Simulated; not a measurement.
# Be4B4, PBE: a self-consistent calculation at fixed positions

Program: an electronic-structure code (development build), plane waves with its own PAW datasets. The cell is a known structure type with other elements put in, at an estimated volume. It was generated, and needn't be a real material.

## Input

Lengths are in Å, energies in eV and positions fractional. Keys for the starting density, mixing and convergence are left out.

```yaml
crystal:
  lattice:
    - [3.767247, 0.0, 0.0]
    - [0.0, 3.767247, 0.0]
    - [0.0, 0.0, 3.767247]
  atoms:
    - { symbol: Be, position: [0.136, 0.136, 0.136] }
    - { symbol: Be, position: [0.364, 0.864, 0.636] }
    - { symbol: Be, position: [0.636, 0.364, 0.864] }
    - { symbol: Be, position: [0.864, 0.636, 0.364] }
    - { symbol: B, position: [0.846, 0.846, 0.846] }
    - { symbol: B, position: [0.654, 0.154, 0.346] }
    - { symbol: B, position: [0.346, 0.654, 0.154] }
    - { symbol: B, position: [0.154, 0.346, 0.654] }
kpoints:
  mp_grid: { grid: [5, 5, 5], shift: [0.0, 0.0, 0.0] }
magnetization:
  spin_polarized: false
scf:
  occupations: { method: fermi_dirac }
  lower_state_search: "off"
hamiltonian:
  pseudopotentials: { kind: paw }
  xc: pbe
basis:
  ecutwfc: 420
```

## Result

- Free energy: -988.9966 eV per cell, -123.6246 eV per atom (its zero depends on the PAW datasets)
- Energy extrapolated to zero smearing: -988.9710 eV per cell
- Valence electrons: 20
- k-points at the start of the run: 11
- Spin: not polarised

Electrons near each atom are the smooth valence density's integral over a sphere (radii in Å: Be 1.31, B 1.15). The spheres may overlap, only waves up to 11 Å⁻¹ are summed, and the values aren't ionic charges.

| Atom | Electrons |
|---|---|
| Be 1 | 3.06 |
| Be 2 | 3.06 |
| Be 3 | 3.06 |
| Be 4 | 3.06 |
| B 5 | 2.98 |
| B 6 | 2.98 |
| B 7 | 2.98 |
| B 8 | 2.98 |

Long-wave Fourier components of the smooth valence density, as its integral over the cell times exp(-iG·r), in electrons:

| h k l | d, Å | Re | Im |
|---|---|---|---|
| 0 1 1 | 2.664 | 0.00 | 1.14 |
| 0 1 -1 | 2.664 | 0.00 | 1.14 |
| 1 0 1 | 2.664 | 0.00 | 1.14 |
| 1 0 -1 | 2.664 | 0.00 | -1.14 |
| 1 1 0 | 2.664 | 0.00 | 1.14 |
| 1 -1 0 | 2.664 | 0.00 | 1.14 |
| 1 1 1 | 2.175 | 0.77 | -1.24 |
| 1 1 -1 | 2.175 | 0.77 | 1.24 |
| 1 -1 1 | 2.175 | 0.77 | 1.24 |
| 1 -1 -1 | 2.175 | 0.77 | -1.24 |
| 0 0 2 | 1.884 | -0.53 | 0.00 |
| 0 2 0 | 1.884 | -0.53 | 0.00 |
| 2 0 0 | 1.884 | -0.53 | 0.00 |
| 0 1 2 | 1.685 | 0.00 | 0.41 |

This state isn't known to be the ground state.
